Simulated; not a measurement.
# Sr2MoMgC6, r2SCAN: a self-consistent calculation at fixed positions

Program: an electronic-structure code (development build), plane waves with its own PAW datasets. The cell is a known structure type with other elements put in, at an estimated volume. It was generated, and needn't be a real material.

## Input

Lengths are in Å, energies in eV and positions fractional. Keys for the starting density, mixing and convergence are left out.

```yaml
crystal:
  lattice:
    - [-0.001429, 5.450347, 0.0]
    - [5.449046, 0.0, 0.0]
    - [2.724484, 2.723681, -3.876648]
  atoms:
    - { symbol: Sr, position: [0.25154, 0.7515, 0.4998] }
    - { symbol: Sr, position: [0.74846, 0.2485, 0.5002] }
    - { symbol: Mo, position: [0.0, 0.0, 0.0] }
    - { symbol: Mg, position: [0.5, 0.5, 0.0] }
    - { symbol: C, position: [0.23148, 0.2408, 0.50606] }
    - { symbol: C, position: [0.76852, 0.7592, 0.49394] }
    - { symbol: C, position: [0.2188, 0.25862, 0.01536] }
    - { symbol: C, position: [0.7812, 0.74138, 0.98464] }
    - { symbol: C, position: [0.26686, 0.77728, 0.0164] }
    - { symbol: C, position: [0.73314, 0.22272, 0.9836] }
kpoints:
  mp_grid: { grid: [4, 4, 5], shift: [0.0, 0.0, 0.5] }
magnetization:
  spin_polarized: false
scf:
  occupations: { method: fermi_dirac }
  lower_state_search: "off"
hamiltonian:
  pseudopotentials: { kind: paw }
  xc: r2scan
basis:
  ecutwfc: 500
```

## Result

- Free energy: -15496.4804 eV per cell, -1549.6480 eV per atom (its zero depends on the PAW datasets)
- Energy extrapolated to zero smearing: -15496.4082 eV per cell
- Valence electrons: 68
- k-points at the start of the run: 42
- Spin: not polarised

Electrons near each atom are the smooth valence density's integral over a sphere (radii in Å: Sr 1.40, Mo 1.40, Mg 1.40, C 1.06). The spheres may overlap, only waves up to 11 Å⁻¹ are summed, and the values aren't ionic charges.

| Atom | Electrons |
|---|---|
| Sr 1 | 8.30 |
| Sr 2 | 8.30 |
| Mo 3 | 14.49 |
| Mg 4 | 10.90 |
| C 5 | 3.71 |
| C 6 | 3.71 |
| C 7 | 3.72 |
| C 8 | 3.72 |
| C 9 | 3.73 |
| C 10 | 3.73 |

Long-wave Fourier components of the smooth valence density, as its integral over the cell times exp(-iG·r), in electrons:

| h k l | d, Å | Re | Im |
|---|---|---|---|
| 1 0 0 | 4.460 | 3.17 | 0.00 |
| 0 1 1 | 4.458 | 2.53 | 0.00 |
| 1 0 1 | 4.458 | 0.93 | 0.00 |
| 0 1 0 | 4.458 | 3.23 | 0.00 |
| 0 0 1 | 3.877 | 11.2 | 0.00 |
| 1 -1 0 | 3.854 | 11.0 | 0.00 |
| 1 1 1 | 3.853 | 10.8 | 0.00 |
| 1 -1 -1 | 2.734 | 17.7 | 0.00 |
| 1 1 0 | 2.733 | 17.9 | 0.00 |
| 1 -1 1 | 2.733 | 17.9 | 0.00 |
| 1 1 2 | 2.733 | 17.5 | 0.00 |
| 2 0 1 | 2.725 | 18.2 | 0.00 |
| 0 2 1 | 2.724 | 18.3 | 0.00 |
| 1 0 -1 | 2.336 | -0.20 | 0.00 |

This state isn't known to be the ground state.
